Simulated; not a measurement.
# S8Sb2Cu6, a composed functional: a self-consistent calculation at fixed positions

Program: an electronic-structure code (development build), plane waves with its own PAW datasets. The cell is disordered. It was generated, and needn't be a real material.

## Input

Lengths are in Å, energies in eV and positions fractional. Keys for the starting density, mixing and convergence are left out.

```yaml
crystal:
  lattice:
    - [7.178251, -0.238539, -0.610142]
    - [1.427231, 6.143595, -0.751036]
    - [-0.559663, 0.407008, 6.973385]
  atoms:
    - { symbol: S, position: [0.906014, 0.486476, 0.956615] }
    - { symbol: S, position: [0.210303, 0.106636, 0.320857] }
    - { symbol: Sb, position: [0.238648, 0.490718, 0.180982] }
    - { symbol: Sb, position: [0.528426, 0.469628, 0.505458] }
    - { symbol: S, position: [0.376722, 0.185911, 0.679] }
    - { symbol: S, position: [0.557076, 0.978812, 0.439005] }
    - { symbol: Cu, position: [0.957741, 0.879173, 0.0988] }
    - { symbol: Cu, position: [0.834825, 0.133066, 0.66473] }
    - { symbol: Cu, position: [0.841504, 0.292706, 0.291397] }
    - { symbol: Cu, position: [0.575267, 0.671837, 0.171261] }
    - { symbol: S, position: [0.212244, 0.647033, 0.829615] }
    - { symbol: S, position: [0.584324, 0.413093, 0.872808] }
    - { symbol: S, position: [0.112425, 0.461388, 0.518919] }
    - { symbol: S, position: [0.73706, 0.74783, 0.709148] }
    - { symbol: Cu, position: [0.566395, 0.082549, 0.056833] }
    - { symbol: Cu, position: [0.169364, 0.122901, 0.934254] }
kpoints:
  mp_grid: { grid: [3, 3, 3], shift: [0.5, 0.5, 0.5] }
magnetization:
  spin_polarized: false
scf:
  occupations: { method: fermi_dirac, width: 0.0589 }
  lower_state_search: "off"
hamiltonian:
  pseudopotentials: { kind: paw }
  xc:
    exchange: { pbe: { weight: 1.0, kappa: 0.72, mu: 0.1499 } }
    correlation: pbe
basis:
  ecutwfc: 420
```

## Result

- Free energy: -59501.5921 eV per cell, -3718.8495 eV per atom (its zero depends on the PAW datasets)
- Energy extrapolated to zero smearing: -59501.5447 eV per cell
- Valence electrons: 192
- k-points at the start of the run: 14
- Spin: not polarised

Electrons near each atom are the smooth valence density's integral over a sphere (radii in Å: S 1.32, Sb 1.40, Cu 1.40). The spheres may overlap, only waves up to 11 Å⁻¹ are summed, and the values aren't ionic charges.

| Atom | Electrons |
|---|---|
| S 1 | 5.19 |
| S 2 | 5.14 |
| Sb 3 | 13.05 |
| Sb 4 | 13.03 |
| S 5 | 5.22 |
| S 6 | 5.15 |
| Cu 7 | 18.07 |
| Cu 8 | 18.09 |
| Cu 9 | 18.13 |
| Cu 10 | 18.20 |
| S 11 | 5.11 |
| S 12 | 5.26 |
| S 13 | 5.12 |
| S 14 | 5.10 |
| Cu 15 | 18.11 |
| Cu 16 | 18.16 |

Long-wave Fourier components of the smooth valence density, as its integral over the cell times exp(-iG·r), in electrons:

| h k l | d, Å | Re | Im |
|---|---|---|---|
| 1 0 0 | 6.976 | -2.23 | 19.6 |
| 0 0 1 | 6.903 | 30.3 | -25.5 |
| 0 1 0 | 6.214 | 7.94 | -28.8 |
| 1 0 -1 | 5.333 | 2.44 | -19.8 |
| 1 1 0 | 5.158 | 18.3 | -1.55 |
| 0 1 -1 | 4.732 | 11.1 | -1.87 |
| 1 0 1 | 4.569 | 12.3 | -5.91 |
| 0 1 1 | 4.513 | 35.1 | 26.3 |
| 1 1 -1 | 4.473 | -11.3 | 4.16 |
| 1 -1 0 | 4.253 | 14.4 | 18.4 |
| 1 1 1 | 3.859 | -23.2 | 5.89 |
| 1 -1 -1 | 3.723 | 3.79 | -16.7 |
| 1 -1 1 | 3.526 | 20.0 | -9.67 |
| 2 0 0 | 3.488 | 7.11 | -11.8 |

This state isn't known to be the ground state.
